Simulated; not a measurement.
# CH4, r2SCAN: a self-consistent calculation at fixed positions

Program: an electronic-structure code (development build), plane waves with its own PAW datasets. The system is an isolated atom, molecule or cluster in a periodic box.

## Input

Lengths are in Å, energies in eV and positions fractional. Keys for the starting density, mixing and convergence are left out.

```yaml
crystal:
  lattice:
    - [11.899385, 0.0, 0.0]
    - [0.0, 11.998638, 0.0]
    - [0.0, 0.0, 12.142601]
  atoms:
    - { symbol: C, position: [0.522772352, 0.506619758, 0.486429277] }
    - { symbol: H, position: [0.434605589, 0.517692778, 0.482180503] }
    - { symbol: H, position: [0.558091137, 0.431010523, 0.467107691] }
    - { symbol: H, position: [0.565394411, 0.568989477, 0.425900443] }
    - { symbol: H, position: [0.551335668, 0.524975498, 0.574099557] }
kpoints:
  mp_grid: { grid: [1, 1, 1], shift: [0.0, 0.0, 0.0] }
magnetization:
  spin_polarized: false
scf:
  occupations: { method: methfessel_paxton, width: 0.0701 }
  lower_state_search: "off"
hamiltonian:
  pseudopotentials: { kind: paw }
  xc: r2scan
basis:
  ecutwfc: 500
```

## Result

- Free energy: -316.4187 eV per cell, -63.2837 eV per atom (its zero depends on the PAW datasets)
- Energy extrapolated to zero smearing: -316.4187 eV per cell
- Valence electrons: 8
- k-points at the start of the run: 1
- Spin: not polarised

Electrons near each atom are the smooth valence density's integral over a sphere (radii in Å: C 1.06, H 0.66). The spheres may overlap, only waves up to 11 Å⁻¹ are summed, and the values aren't ionic charges.

| Atom | Electrons |
|---|---|
| C 1 | 4.58 |
| H 2 | 0.91 |
| H 3 | 0.96 |
| H 4 | 0.79 |
| H 5 | 0.82 |

Long-wave Fourier components of the smooth valence density, as its integral over the cell times exp(-iG·r), in electrons:

| h k l | d, Å | Re | Im |
|---|---|---|---|
| 0 0 1 | 12.143 | -7.53 | -0.64 |
| 0 1 0 | 11.999 | -7.56 | 0.42 |
| 1 0 0 | 11.899 | -7.45 | 1.20 |
| 0 1 1 | 8.535 | 7.17 | 0.20 |
| 0 1 -1 | 8.535 | 7.06 | -0.94 |
| 1 0 1 | 8.499 | 7.12 | -0.52 |
| 1 0 -1 | 8.499 | 6.91 | -1.68 |
| 1 1 0 | 8.449 | 6.99 | -1.49 |
| 1 -1 0 | 8.449 | 7.11 | -0.72 |
| 1 1 1 | 6.935 | -6.73 | 0.84 |
| 1 1 -1 | 6.935 | -6.48 | 1.85 |
| 1 -1 1 | 6.935 | -6.72 | 0.14 |
| 1 -1 -1 | 6.935 | -6.64 | 1.21 |
| 0 0 2 | 6.071 | 6.26 | 1.15 |

This state isn't known to be the ground state.
